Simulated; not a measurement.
# PbSr3O, a composed functional: a self-consistent calculation at fixed positions

Program: an electronic-structure code (development build), plane waves with its own PAW datasets. The cell is strained, with displaced atoms. It was generated, and needn't be a real material.

## Input

Lengths are in Å, energies in eV and positions fractional. Keys for the starting density, mixing and convergence are left out.

```yaml
crystal:
  lattice:
    - [5.261472, 0.02796, -0.045867]
    - [0.02796, 4.840736, 0.096239]
    - [-0.045867, 0.096239, 5.10385]
  atoms:
    - { symbol: Pb, position: [0.500693, 0.510253, 0.476841] }
    - { symbol: Sr, position: [0.507192, 0.990973, 0.014004] }
    - { symbol: Sr, position: [0.011019, 0.502293, 0.005572] }
    - { symbol: Sr, position: [0.992837, 0.004453, 0.481459] }
    - { symbol: O, position: [0.971147, 0.012215, 0.977604] }
kpoints:
  mp_grid: { grid: [4, 4, 4], shift: [0.0, 0.0, 0.0] }
magnetization:
  spin_polarized: false
scf:
  occupations: { method: tetrahedron }
  lower_state_search: "off"
hamiltonian:
  pseudopotentials: { kind: paw }
  xc: { exchange: r2scan, correlation: pbe }
basis:
  ecutwfc: 500
```

## Result

- Free energy: -23157.1010 eV per cell, -4631.4202 eV per atom (its zero depends on the PAW datasets)
- Valence electrons: 50
- k-points at the start of the run: 36
- Spin: not polarised

Electrons near each atom are the smooth valence density's integral over a sphere (radii in Å: Pb 1.40, Sr 1.40, O 0.95). The spheres may overlap, only waves up to 11 Å⁻¹ are summed, and the values aren't ionic charges.

| Atom | Electrons |
|---|---|
| Pb 1 | 12.20 |
| Sr 2 | 8.09 |
| Sr 3 | 8.13 |
| Sr 4 | 8.08 |
| O 5 | 5.72 |

Long-wave Fourier components of the smooth valence density, as the integral over the cell of the density times exp(-iG·r), in electrons:

| h k l | d, Å | Re | Im |
|---|---|---|---|
| 1 0 0 | 5.261 | 1.39 | 1.24 |
| 0 0 1 | 5.100 | 1.60 | -2.57 |
| 0 1 0 | 4.838 | 1.53 | 0.57 |
| 1 0 -1 | 3.695 | 8.58 | -1.17 |
| 1 0 1 | 3.629 | 8.28 | 2.18 |
| 1 1 0 | 3.582 | 8.44 | 0.42 |
| 0 1 1 | 3.580 | 8.47 | 0.67 |
| 1 -1 0 | 3.541 | 8.23 | 3.10 |
| 0 1 -1 | 3.444 | 7.90 | -1.47 |
| 1 -1 -1 | 2.965 | -16.4 | 1.53 |
| 1 1 1 | 2.954 | -16.4 | 0.83 |
| 1 1 -1 | 2.909 | -15.8 | 1.62 |
| 1 -1 1 | 2.855 | -15.6 | 0.69 |
| 2 0 0 | 2.630 | 22.0 | 0.92 |

This state isn't known to be the ground state.
